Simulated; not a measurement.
# LuO6RuBa2, a composed functional +U: a self-consistent calculation at fixed positions

Program: an electronic-structure code (development build), plane waves with its own PAW datasets. The cell is disordered. It was generated, and needn't be a real material.

## Input

Lengths are in Å, energies in eV and positions fractional. Keys for the starting density, mixing and convergence are left out.

```yaml
crystal:
  lattice:
    - [4.549278, -0.648989, 0.029039]
    - [0.894498, 5.028793, 0.011632]
    - [0.529058, -0.200253, 6.682139]
  atoms:
    - { symbol: Lu, position: [0.44899, 0.79345, 0.894807] }
    - { symbol: O, position: [0.348295, 0.708369, 0.373654] }
    - { symbol: O, position: [0.546765, 0.581103, 0.544173] }
    - { symbol: O, position: [0.42529, 0.933921, 0.548232] }
    - { symbol: O, position: [0.355304, 0.035162, 0.200073] }
    - { symbol: O, position: [0.742687, 0.001836, 0.642325] }
    - { symbol: O, position: [0.600097, 0.241823, 0.877527] }
    - { symbol: Ru, position: [0.545804, 0.396168, 0.181585] }
    - { symbol: Ba, position: [0.857701, 0.880467, 0.274015] }
    - { symbol: Ba, position: [0.037663, 0.412625, 0.651387] }
kpoints:
  mp_grid: { grid: [4, 4, 3], shift: [0.0, 0.5, 0.5] }
magnetization:
  spin_polarized: false
scf:
  occupations: { method: fermi_dirac }
  lower_state_search: "off"
hamiltonian:
  pseudopotentials: { kind: paw }
  xc: { exchange: r2scan, correlation: pbe }
  hubbard:
    projectors: all-electron-ortho-atomic
    sites: [{ species: Ru, l: d, u_eff: 2.62 }]
basis:
  ecutwfc: 500
```

## Result

- Free energy: -35959.0602 eV per cell, -3595.9060 eV per atom (its zero depends on the PAW datasets)
- Energy extrapolated to zero smearing: -35958.9931 eV per cell
- Valence electrons: 97
- k-points at the start of the run: 24
- Spin: not polarised

Electrons near each atom are the smooth valence density's integral over a sphere (radii in Å: Lu 1.40, O 0.95, Ru 1.40, Ba 1.40). The spheres may overlap, only waves up to 11 Å⁻¹ are summed, and the values aren't ionic charges.

| Atom | Electrons |
|---|---|
| Lu 1 | 22.80 |
| O 2 | 5.62 |
| O 3 | 5.62 |
| O 4 | 5.56 |
| O 5 | 5.69 |
| O 6 | 5.58 |
| O 7 | 5.57 |
| Ru 8 | 15.05 |
| Ba 9 | 7.57 |
| Ba 10 | 7.44 |

Eigenvalues of the Hubbard occupation matrices (for one spin):

- Ru 8 4d: 0.39 0.44 0.86 0.94 0.96

Long-wave Fourier components of the smooth valence density, as its integral over the cell times exp(-iG·r), in electrons:

| h k l | d, Å | Re | Im |
|---|---|---|---|
| 0 0 1 | 6.679 | 5.64 | 1.71 |
| 0 1 0 | 5.104 | 4.38 | 16.7 |
| 1 0 0 | 4.574 | -42.9 | -0.42 |
| 0 1 -1 | 4.088 | 9.11 | -3.49 |
| 0 1 1 | 4.024 | -6.12 | 6.08 |
| 1 0 1 | 3.941 | -16.6 | -3.04 |
| 1 0 -1 | 3.626 | -13.6 | -0.76 |
| 1 1 0 | 3.469 | 9.87 | -14.6 |
| 1 -1 0 | 3.348 | -11.0 | 10.9 |
| 0 0 2 | 3.339 | -4.69 | 3.49 |
| 1 1 1 | 3.152 | 14.6 | -14.4 |
| 1 -1 1 | 3.088 | -25.3 | -18.4 |
| 1 1 -1 | 3.010 | -5.91 | 2.14 |
| 1 -1 -1 | 2.906 | 14.6 | 11.6 |

This state isn't known to be the ground state.
